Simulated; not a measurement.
# B2O6Li2Cd2, r2SCAN: a self-consistent calculation at fixed positions

Program: an electronic-structure code (development build), plane waves with its own PAW datasets. The cell is a known structure type with other elements put in, at an estimated volume, with no exact symmetry. It was generated, and needn't be a real material.

## Input

Lengths are in Å, energies in eV and positions fractional. Keys for the starting density, mixing and convergence are left out.

```yaml
crystal:
  lattice:
    - [1.93912742, 3.97128875, 2.58850219]
    - [5.96779067, 0.00459922, -0.00739267]
    - [-0.02577059, 0.1283631, -5.18287462]
  atoms:
    - { symbol: B, position: [0.181102, 0.691655, 0.936102] }
    - { symbol: B, position: [0.828292, 0.280174, 0.074664] }
    - { symbol: O, position: [0.364293, 0.835657, 0.842429] }
    - { symbol: O, position: [0.646637, 0.160032, 0.133338] }
    - { symbol: O, position: [0.246598, 0.684924, 0.196624] }
    - { symbol: O, position: [0.731242, 0.289568, 0.777192] }
    - { symbol: Li, position: [0.410708, 0.345895, 0.346506] }
    - { symbol: Li, position: [0.584418, 0.648453, 0.666209] }
    - { symbol: Cd, position: [0.108836, 0.277227, 0.716438] }
    - { symbol: Cd, position: [0.827926, 0.755348, 0.240405] }
    - { symbol: O, position: [0.106375, 0.299408, 0.334638] }
    - { symbol: O, position: [0.973462, 0.682935, 0.718557] }
kpoints:
  mp_grid: { grid: [5, 4, 4], shift: [0.0, 0.5, 0.5] }
magnetization:
  spin_polarized: false
scf:
  occupations: { method: fermi_dirac }
  lower_state_search: "off"
hamiltonian:
  pseudopotentials: { kind: paw }
  xc: r2scan
basis:
  ecutwfc: 500
```

## Result

- Free energy: -20676.1485 eV per cell, -1723.0124 eV per atom (its zero depends on the PAW datasets)
- Energy extrapolated to zero smearing: -20676.1485 eV per cell
- Valence electrons: 88
- k-points at the start of the run: 40
- Spin: not polarised

Electrons near each atom are the smooth valence density's integral over a sphere (radii in Å: B 1.15, O 0.95, Li 1.40, Cd 1.40). The spheres may overlap, only waves up to 11 Å⁻¹ are summed, and the values aren't ionic charges.

| Atom | Electrons |
|---|---|
| B 1 | 6.65 |
| B 2 | 4.66 |
| O 3 | 5.72 |
| O 4 | 5.80 |
| O 5 | 6.08 |
| O 6 | 5.93 |
| Li 7 | 4.65 |
| Li 8 | 3.82 |
| Cd 9 | 19.01 |
| Cd 10 | 18.87 |
| O 11 | 5.91 |
| O 12 | 6.19 |

Long-wave Fourier components of the smooth valence density, as its integral over the cell times exp(-iG·r), in electrons:

| h k l | d, Å | Re | Im |
|---|---|---|---|
| 0 1 0 | 5.383 | -7.98 | -0.30 |
| 0 0 1 | 4.410 | 3.96 | 1.05 |
| 1 0 -1 | 4.312 | -22.1 | -0.46 |
| 1 1 0 | 4.217 | -16.7 | 0.58 |
| 1 0 0 | 4.033 | 19.4 | 1.57 |
| 0 1 1 | 3.862 | 24.3 | 2.98 |
| 1 1 -1 | 3.852 | -13.2 | 0.91 |
| 0 1 -1 | 3.089 | -13.2 | 8.23 |
| 1 -1 -1 | 3.026 | -4.67 | 5.29 |
| 1 2 0 | 2.887 | -12.5 | -0.78 |
| 1 -1 0 | 2.714 | 2.79 | 5.93 |
| 0 2 0 | 2.692 | -43.6 | 2.74 |
| 1 1 1 | 2.600 | 27.3 | 6.19 |
| 1 0 -2 | 2.591 | -21.6 | 0.64 |

This state isn't known to be the ground state.
